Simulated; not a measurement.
# Ca4Au4Br2, LDA: a self-consistent calculation at fixed positions

Program: an electronic-structure code (development build), plane waves with its own PAW datasets. The cell is a known structure type with other elements put in, at an estimated volume. It was generated, and needn't be a real material.

## Input

Lengths are in Å, energies in eV and positions fractional. Keys for the starting density, mixing and convergence are left out.

```yaml
crystal:
  lattice:
    - [7.954149, 0.0, 0.0]
    - [0.0, 7.954149, 0.0]
    - [0.0, 0.0, 3.785494]
  atoms:
    - { symbol: Ca, position: [0.1733, 0.6733, 0.5] }
    - { symbol: Ca, position: [0.3267, 0.1733, 0.5] }
    - { symbol: Ca, position: [0.8267, 0.3267, 0.5] }
    - { symbol: Ca, position: [0.6733, 0.8267, 0.5] }
    - { symbol: Au, position: [0.62284, 0.12284, 0.0] }
    - { symbol: Au, position: [0.87716, 0.62284, 0.0] }
    - { symbol: Au, position: [0.37716, 0.87716, 0.0] }
    - { symbol: Au, position: [0.12284, 0.37716, 0.0] }
    - { symbol: Br, position: [0.0, 0.0, 0.0] }
    - { symbol: Br, position: [0.5, 0.5, 0.0] }
kpoints:
  mp_grid: { grid: [3, 3, 5], shift: [0.0, 0.0, 0.0] }
magnetization:
  spin_polarized: false
scf:
  occupations: { method: fermi_dirac }
  lower_state_search: "off"
hamiltonian:
  pseudopotentials: { kind: paw }
  xc: lda
basis:
  ecutwfc: 420
```

## Result

- Free energy: -63947.0219 eV per cell, -6394.7022 eV per atom (its zero depends on the PAW datasets)
- Energy extrapolated to zero smearing: -63946.9874 eV per cell
- Valence electrons: 130
- k-points at the start of the run: 9
- Spin: not polarised

Electrons near each atom are the smooth valence density's integral over a sphere (radii in Å: Ca 1.40, Au 1.40, Br 1.40). The spheres may overlap, only waves up to 11 Å⁻¹ are summed, and the values aren't ionic charges.

| Atom | Electrons |
|---|---|
| Ca 1 | 8.46 |
| Ca 2 | 8.46 |
| Ca 3 | 8.46 |
| Ca 4 | 8.46 |
| Au 5 | 17.90 |
| Au 6 | 17.90 |
| Au 7 | 17.90 |
| Au 8 | 17.90 |
| Br 9 | 6.01 |
| Br 10 | 6.01 |

Long-wave Fourier components of the smooth valence density, as its integral over the cell times exp(-iG·r), in electrons:

| h k l | d, Å | Re | Im |
|---|---|---|---|
| 1 1 0 | 5.624 | -29.9 | 0.00 |
| 1 -1 0 | 5.624 | -29.9 | 0.00 |
| 0 2 0 | 3.977 | -5.53 | 0.00 |
| 2 0 0 | 3.977 | -5.53 | 0.00 |
| 0 0 1 | 3.785 | 37.2 | 0.00 |
| 1 2 0 | 3.557 | 18.9 | 0.00 |
| 1 -2 0 | 3.557 | -18.9 | 0.00 |
| 2 1 0 | 3.557 | -18.9 | 0.00 |
| 2 -1 0 | 3.557 | 18.9 | 0.00 |
| 1 1 1 | 3.140 | -13.7 | 0.00 |
| 1 1 -1 | 3.140 | -13.7 | 0.00 |
| 1 -1 1 | 3.140 | -13.7 | 0.00 |
| 1 -1 -1 | 3.140 | -13.7 | 0.00 |
| 2 2 0 | 2.812 | 12.2 | 0.00 |

This state isn't known to be the ground state.
